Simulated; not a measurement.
# Lu2As2O8, r2SCAN: a self-consistent calculation at fixed positions

Program: an electronic-structure code (development build), plane waves with its own PAW datasets. The cell is strained, with displaced atoms. It was generated, and needn't be a real material.

## Input

Lengths are in Å, energies in eV and positions fractional. Keys for the starting density, mixing and convergence are left out.

```yaml
crystal:
  lattice:
    - [-3.548303, 3.329495, 3.232648]
    - [3.487779, -3.368583, 3.208726]
    - [3.614224, 3.434503, -3.276267]
  atoms:
    - { symbol: Lu, position: [0.903431, 0.14614, 0.78676] }
    - { symbol: Lu, position: [0.106157, 0.864347, 0.237667] }
    - { symbol: As, position: [0.590973, 0.368056, 0.223503] }
    - { symbol: As, position: [0.355972, 0.592813, 0.726009] }
    - { symbol: O, position: [0.642004, 0.206995, 0.455668] }
    - { symbol: O, position: [0.216745, 0.258407, 0.588438] }
    - { symbol: O, position: [0.261539, 0.187121, 0.072159] }
    - { symbol: O, position: [0.218416, 0.632215, 0.941766] }
    - { symbol: O, position: [0.372602, 0.800733, 0.553864] }
    - { symbol: O, position: [0.823426, 0.393807, 0.084521] }
    - { symbol: O, position: [0.739375, 0.804059, 0.931884] }
    - { symbol: O, position: [0.809423, 0.729175, 0.39183] }
kpoints:
  mp_grid: { grid: [4, 4, 4], shift: [0.5, 0.0, 0.0] }
magnetization:
  spin_polarized: false
scf:
  occupations: { method: fermi_dirac }
  lower_state_search: "off"
hamiltonian:
  pseudopotentials: { kind: paw }
  xc: r2scan
basis:
  ecutwfc: 500
```

## Result

- Free energy: -43772.4868 eV per cell, -3647.7072 eV per atom (its zero depends on the PAW datasets)
- Energy extrapolated to zero smearing: -43772.4868 eV per cell
- Valence electrons: 128
- k-points at the start of the run: 32
- Spin: not polarised

Electrons near each atom are the smooth valence density's integral over a sphere (radii in Å: Lu 1.40, As 1.40, O 0.95). The spheres may overlap, only waves up to 11 Å⁻¹ are summed, and the values aren't ionic charges.

| Atom | Electrons |
|---|---|
| Lu 1 | 22.93 |
| Lu 2 | 23.05 |
| As 3 | 16.59 |
| As 4 | 16.40 |
| O 5 | 5.69 |
| O 6 | 5.92 |
| O 7 | 6.10 |
| O 8 | 5.78 |
| O 9 | 5.75 |
| O 10 | 5.77 |
| O 11 | 5.82 |
| O 12 | 5.81 |

Long-wave Fourier components of the smooth valence density, as its integral over the cell times exp(-iG·r), in electrons:

| h k l | d, Å | Re | Im |
|---|---|---|---|
| 0 0 1 | 4.944 | 6.97 | -1.67 |
| 1 -1 0 | 4.851 | 5.36 | -0.71 |
| 1 0 -1 | 4.815 | 11.7 | 2.55 |
| 0 1 0 | 4.726 | 6.18 | -2.35 |
| 0 1 -1 | 4.692 | -13.6 | -1.21 |
| 1 0 0 | 4.636 | 14.4 | -4.13 |
| 1 -1 -1 | 3.550 | 66.8 | 1.26 |
| 1 -1 1 | 3.381 | -61.5 | -0.23 |
| 1 1 -1 | 3.220 | -3.10 | -1.54 |
| 1 0 -2 | 2.868 | 3.54 | -6.33 |
| 2 -1 -1 | 2.819 | -0.90 | 2.28 |
| 0 1 1 | 2.818 | 8.64 | -4.44 |
| 0 1 -2 | 2.796 | 0.57 | -6.41 |
| 1 -2 0 | 2.795 | -2.47 | -1.12 |

This state isn't known to be the ground state.
